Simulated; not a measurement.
# Pb2Pd4Pr4, r2SCAN: a self-consistent calculation at fixed positions

Program: an electronic-structure code (development build), plane waves with its own PAW datasets. The cell is a known structure type with other elements put in, at an estimated volume. It was generated, and needn't be a real material.

## Input

Lengths are in Å, energies in eV and positions fractional. Keys for the starting density, mixing and convergence are left out.

```yaml
crystal:
  lattice:
    - [7.968501, 0.0, 0.0]
    - [0.0, 7.968501, 0.0]
    - [0.0, 0.0, 3.809428]
  atoms:
    - { symbol: Pb, position: [0.0, 0.0, 0.0] }
    - { symbol: Pb, position: [0.5, 0.5, 0.0] }
    - { symbol: Pd, position: [0.3762, 0.8762, 0.0] }
    - { symbol: Pd, position: [0.1238, 0.3762, 0.0] }
    - { symbol: Pd, position: [0.6238, 0.1238, 0.0] }
    - { symbol: Pd, position: [0.8762, 0.6238, 0.0] }
    - { symbol: Pr, position: [0.1746, 0.6746, 0.5] }
    - { symbol: Pr, position: [0.3254, 0.1746, 0.5] }
    - { symbol: Pr, position: [0.8254, 0.3254, 0.5] }
    - { symbol: Pr, position: [0.6746, 0.8254, 0.5] }
kpoints:
  mp_grid: { grid: [3, 3, 5], shift: [0.5, 0.5, 0.0] }
magnetization:
  spin_polarized: false
scf:
  occupations: { method: fermi_dirac }
  lower_state_search: standard
hamiltonian:
  pseudopotentials: { kind: paw }
  xc: r2scan
basis:
  ecutwfc: 500
```

## Result

- Free energy: -79582.5910 eV per cell, -7958.2591 eV per atom (its zero depends on the PAW datasets)
- Energy extrapolated to zero smearing: -79581.9339 eV per cell
- Valence electrons: 152
- k-points at the start of the run: 9
- Spin: not polarised

Electrons near each atom are the smooth valence density's integral over a sphere (radii in Å: Pb 1.40, Pd 1.40, Pr 1.40). The spheres may overlap, only waves up to 11 Å⁻¹ are summed, and the values aren't ionic charges.

| Atom | Electrons |
|---|---|
| Pb 1 | 12.10 |
| Pb 2 | 12.10 |
| Pd 3 | 17.37 |
| Pd 4 | 17.37 |
| Pd 5 | 17.37 |
| Pd 6 | 17.37 |
| Pr 7 | 10.40 |
| Pr 8 | 10.40 |
| Pr 9 | 10.40 |
| Pr 10 | 10.40 |

Long-wave Fourier components of the smooth valence density, as its integral over the cell times exp(-iG·r), in electrons:

| h k l | d, Å | Re | Im |
|---|---|---|---|
| 1 1 0 | 5.635 | -17.4 | 0.00 |
| 1 -1 0 | 5.635 | -17.4 | 0.00 |
| 0 2 0 | 3.984 | 2.06 | 0.00 |
| 2 0 0 | 3.984 | 2.06 | 0.00 |
| 0 0 1 | 3.809 | 43.8 | 0.00 |
| 1 2 0 | 3.564 | 17.0 | 0.00 |
| 1 -2 0 | 3.564 | -17.0 | 0.00 |
| 2 1 0 | 3.564 | -17.0 | 0.00 |
| 2 -1 0 | 3.564 | 17.0 | 0.00 |
| 1 1 1 | 3.156 | -3.90 | 0.00 |
| 1 1 -1 | 3.156 | -3.90 | 0.00 |
| 1 -1 1 | 3.156 | -3.90 | 0.00 |
| 1 -1 -1 | 3.156 | -3.90 | 0.00 |
| 2 2 0 | 2.817 | 21.0 | 0.00 |

This state isn't known to be the ground state.
